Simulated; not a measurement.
# Ge6Ca10, a composed functional: a self-consistent calculation at fixed positions

Program: an electronic-structure code (development build), plane waves with its own PAW datasets. The cell is a slab in vacuum. It was generated, and needn't be a real material.

## Input

Lengths are in Å, energies in eV and positions fractional. Keys for the starting density, mixing and convergence are left out.

```yaml
crystal:
  lattice:
    - [7.576972, 0.0, 0.0]
    - [3.758985, -8.289674, 0.0]
    - [0.0, 0.0, 23.27336524]
  atoms:
    - { symbol: Ge, position: [0.072506, 0.817869, 0.5996632] }
    - { symbol: Ge, position: [0.686909, 0.642228, 0.44786129] }
    - { symbol: Ca, position: [0.572477, 0.115153, 0.60349345] }
    - { symbol: Ca, position: [0.301314, 0.719111, 0.36522436] }
    - { symbol: Ca, position: [0.367331, 0.936993, 0.5124897] }
    - { symbol: Ca, position: [0.891964, 0.871569, 0.4679649] }
    - { symbol: Ca, position: [0.70331, 0.33705, 0.38719213] }
    - { symbol: Ca, position: [0.134809, 0.37471, 0.42783334] }
    - { symbol: Ca, position: [0.906725, 0.590612, 0.58259751] }
    - { symbol: Ca, position: [0.446674, 0.511763, 0.52838801] }
    - { symbol: Ge, position: [0.69072, 0.404546, 0.63477564] }
    - { symbol: Ge, position: [0.283786, 0.280305, 0.55395111] }
    - { symbol: Ge, position: [0.070752, 0.077874, 0.41110687] }
    - { symbol: Ge, position: [0.523438, 0.163335, 0.48740837] }
    - { symbol: Ca, position: [0.889919, 0.243622, 0.51419062] }
    - { symbol: Ca, position: [0.475022, 0.032943, 0.37019492] }
kpoints:
  mp_grid: { grid: [3, 2, 1], shift: [0.5, 0.5, 0.0] }
magnetization:
  spin_polarized: false
scf:
  occupations: { method: cold, width: 0.105 }
  lower_state_search: "off"
hamiltonian:
  pseudopotentials: { kind: paw }
  xc: { exchange: r2scan, correlation: pbe }
efield:
  axis: 3
  dipole_correction: true
basis:
  ecutwfc: 500
```

## Result

- Free energy: -44030.6820 eV per cell, -2751.9176 eV per atom (its zero depends on the PAW datasets)
- Energy extrapolated to zero smearing: -44030.6764 eV per cell
- Valence electrons: 184
- k-points at the start of the run: 3
- Spin: not polarised

Electrons near each atom are the smooth valence density's integral over a sphere (radii in Å: Ge 1.40, Ca 1.40). The spheres may overlap, only waves up to 11 Å⁻¹ are summed, and the values aren't ionic charges.

| Atom | Electrons |
|---|---|
| Ge 1 | 12.61 |
| Ge 2 | 12.83 |
| Ca 3 | 8.60 |
| Ca 4 | 8.28 |
| Ca 5 | 8.42 |
| Ca 6 | 8.39 |
| Ca 7 | 8.38 |
| Ca 8 | 8.40 |
| Ca 9 | 8.36 |
| Ca 10 | 8.42 |
| Ge 11 | 12.62 |
| Ge 12 | 13.27 |
| Ge 13 | 13.02 |
| Ge 14 | 13.25 |
| Ca 15 | 8.45 |
| Ca 16 | 8.36 |

Long-wave Fourier components of the smooth valence density, as the integral over the cell of the density times exp(-iG·r), in electrons:

| h k l | d, Å | Re | Im |
|---|---|---|---|
| 0 0 1 | 23.273 | -157 | -2.66 |
| 0 0 2 | 11.637 | 92.7 | 3.39 |
| 0 1 0 | 8.290 | 3.20 | -22.4 |
| 0 1 1 | 7.809 | -1.83 | 9.21 |
| 0 1 -1 | 7.809 | -6.20 | 31.2 |
| 0 0 3 | 7.758 | -23.2 | -2.26 |
| 1 0 0 | 6.901 | -10.7 | 4.45 |
| 1 1 0 | 6.882 | 5.31 | -2.20 |
| 0 1 2 | 6.752 | 3.30 | 0.40 |
| 0 1 -2 | 6.752 | 7.62 | -29.8 |
| 1 0 1 | 6.616 | 0.64 | -0.53 |
| 1 0 -1 | 6.616 | 16.5 | -4.99 |
| 1 1 1 | 6.600 | -12.9 | 2.51 |
| 1 1 -1 | 6.600 | 13.3 | -1.61 |

This state isn't known to be the ground state.
